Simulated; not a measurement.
# MgPd3, PBE: a self-consistent calculation at fixed positions

Program: an electronic-structure code (development build), plane waves with its own PAW datasets. The cell is a known structure type with other elements put in, then strained and with its atoms displaced. It was generated, and needn't be a real material.

## Input

Lengths are in Å, energies in eV and positions fractional. Keys for the starting density, mixing and convergence are left out.

```yaml
crystal:
  lattice:
    - [3.871429, -0.031004, -0.045497]
    - [-0.031004, 3.883497, -0.026681]
    - [-0.043621, -0.025581, 3.729652]
  atoms:
    - { symbol: Mg, position: [0.974229, 0.032026, 0.014617] }
    - { symbol: Pd, position: [0.501218, 0.503484, 0.008625] }
    - { symbol: Pd, position: [0.029117, 0.515933, 0.536069] }
    - { symbol: Pd, position: [0.481639, 0.914536, 0.521292] }
kpoints:
  mp_grid: { grid: [5, 5, 5], shift: [0.0, 0.0, 0.5] }
magnetization:
  spin_polarized: false
scf:
  occupations: { method: fermi_dirac }
  lower_state_search: "off"
hamiltonian:
  pseudopotentials: { kind: paw }
  xc: pbe
basis:
  ecutwfc: 420
```

## Result

- Free energy: -22842.6593 eV per cell, -5710.6648 eV per atom (its zero depends on the PAW datasets)
- Energy extrapolated to zero smearing: -22842.5966 eV per cell
- Valence electrons: 64
- k-points at the start of the run: 63
- Spin: not polarised

Electrons near each atom are the smooth valence density's integral over a sphere (radii in Å: Mg 1.40, Pd 1.40). The spheres may overlap, only waves up to 11 Å⁻¹ are summed, and the values aren't ionic charges.

| Atom | Electrons |
|---|---|
| Mg 1 | 9.40 |
| Pd 2 | 17.64 |
| Pd 3 | 17.68 |
| Pd 4 | 17.73 |

Long-wave Fourier components of the smooth valence density, as its integral over the cell times exp(-iG·r), in electrons:

| h k l | d, Å | Re | Im |
|---|---|---|---|
| 0 1 0 | 3.883 | -7.86 | 7.10 |
| 1 0 0 | 3.870 | -6.06 | -2.68 |
| 0 0 1 | 3.729 | -5.25 | 3.39 |
| 1 -1 0 | 2.764 | -3.49 | 7.94 |
| 1 1 0 | 2.719 | -1.33 | -4.09 |
| 1 0 -1 | 2.717 | -4.45 | 3.38 |
| 0 1 -1 | 2.708 | -1.71 | -6.38 |
| 0 1 1 | 2.671 | -3.78 | -8.65 |
| 1 0 1 | 2.654 | -2.91 | 5.11 |
| 1 -1 -1 | 2.228 | 30.7 | 2.07 |
| 1 1 -1 | 2.225 | 29.3 | 6.11 |
| 1 -1 1 | 2.213 | 29.7 | -5.78 |
| 1 1 1 | 2.170 | 28.7 | -1.42 |
| 0 2 0 | 1.941 | 22.5 | 2.30 |

This state isn't known to be the ground state.
